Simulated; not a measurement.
# Sc2Si2Cl7, PBE: a self-consistent calculation at fixed positions

Program: an electronic-structure code (development build), plane waves with its own PAW datasets. The cell is a known structure type with other elements put in, then strained and with its atoms displaced. It was generated, and needn't be a real material.

## Input

Lengths are in Å, energies in eV and positions fractional. Keys for the starting density, mixing and convergence are left out.

```yaml
crystal:
  lattice:
    - [4.208445, 5.385153, 0.022287]
    - [4.097408, -5.300258, -0.025475]
    - [1.365542, -0.011762, -5.776064]
  atoms:
    - { symbol: Sc, position: [0.2715, 0.687729, 0.520114] }
    - { symbol: Sc, position: [0.697269, 0.298128, 0.51743] }
    - { symbol: Si, position: [0.203871, 0.22497, 0.087056] }
    - { symbol: Si, position: [0.761121, 0.759677, 0.96023] }
    - { symbol: Cl, position: [0.989299, 0.99934, 0.008213] }
    - { symbol: Cl, position: [0.389126, 0.404075, 0.751743] }
    - { symbol: Cl, position: [0.616475, 0.605595, 0.230373] }
    - { symbol: Cl, position: [0.40491, 0.098714, 0.267034] }
    - { symbol: Cl, position: [0.893841, 0.577541, 0.729622] }
    - { symbol: Cl, position: [0.571547, 0.894061, 0.741749] }
    - { symbol: Cl, position: [0.110989, 0.400084, 0.261535] }
kpoints:
  mp_grid: { grid: [3, 3, 3], shift: [0.0, 0.0, 0.0] }
magnetization:
  spin_polarized: false
scf:
  occupations: { method: fermi_dirac }
  lower_state_search: "off"
hamiltonian:
  pseudopotentials: { kind: paw }
  xc: pbe
basis:
  ecutwfc: 420
```

## Result

- Free energy: -13100.0403 eV per cell, -1190.9128 eV per atom (its zero depends on the PAW datasets)
- Energy extrapolated to zero smearing: -13099.8692 eV per cell
- Valence electrons: 79
- k-points at the start of the run: 14
- Spin: not polarised

Electrons near each atom are the smooth valence density's integral over a sphere (radii in Å: Sc 1.40, Si 1.40, Cl 1.28). The spheres may overlap, only waves up to 11 Å⁻¹ are summed, and the values aren't ionic charges.

| Atom | Electrons |
|---|---|
| Sc 1 | 9.55 |
| Sc 2 | 9.54 |
| Si 3 | 4.85 |
| Si 4 | 4.84 |
| Cl 5 | 6.62 |
| Cl 6 | 6.37 |
| Cl 7 | 6.60 |
| Cl 8 | 6.34 |
| Cl 9 | 6.35 |
| Cl 10 | 6.32 |
| Cl 11 | 6.53 |

Long-wave Fourier components of the smooth valence density, as its integral over the cell times exp(-iG·r), in electrons:

| h k l | d, Å | Re | Im |
|---|---|---|---|
| 1 0 0 | 6.514 | -7.45 | -0.66 |
| 0 1 0 | 6.377 | -9.94 | -0.42 |
| 0 0 1 | 5.775 | -8.58 | 1.31 |
| 1 -1 0 | 5.342 | -0.91 | 0.07 |
| 1 0 1 | 4.770 | 2.73 | -0.02 |
| 0 1 1 | 4.746 | 3.63 | -0.88 |
| 1 1 0 | 4.040 | -0.40 | 0.48 |
| 1 0 -1 | 3.980 | 13.9 | 2.65 |
| 1 -1 -1 | 3.939 | 22.4 | 5.02 |
| 0 1 -1 | 3.930 | 16.5 | 2.58 |
| 1 -1 1 | 3.904 | 21.4 | -1.78 |
| 1 1 1 | 3.740 | -18.5 | -0.15 |
| 2 -1 0 | 3.286 | 10.7 | 1.75 |
| 2 0 0 | 3.257 | -3.91 | -1.83 |

This state isn't known to be the ground state.
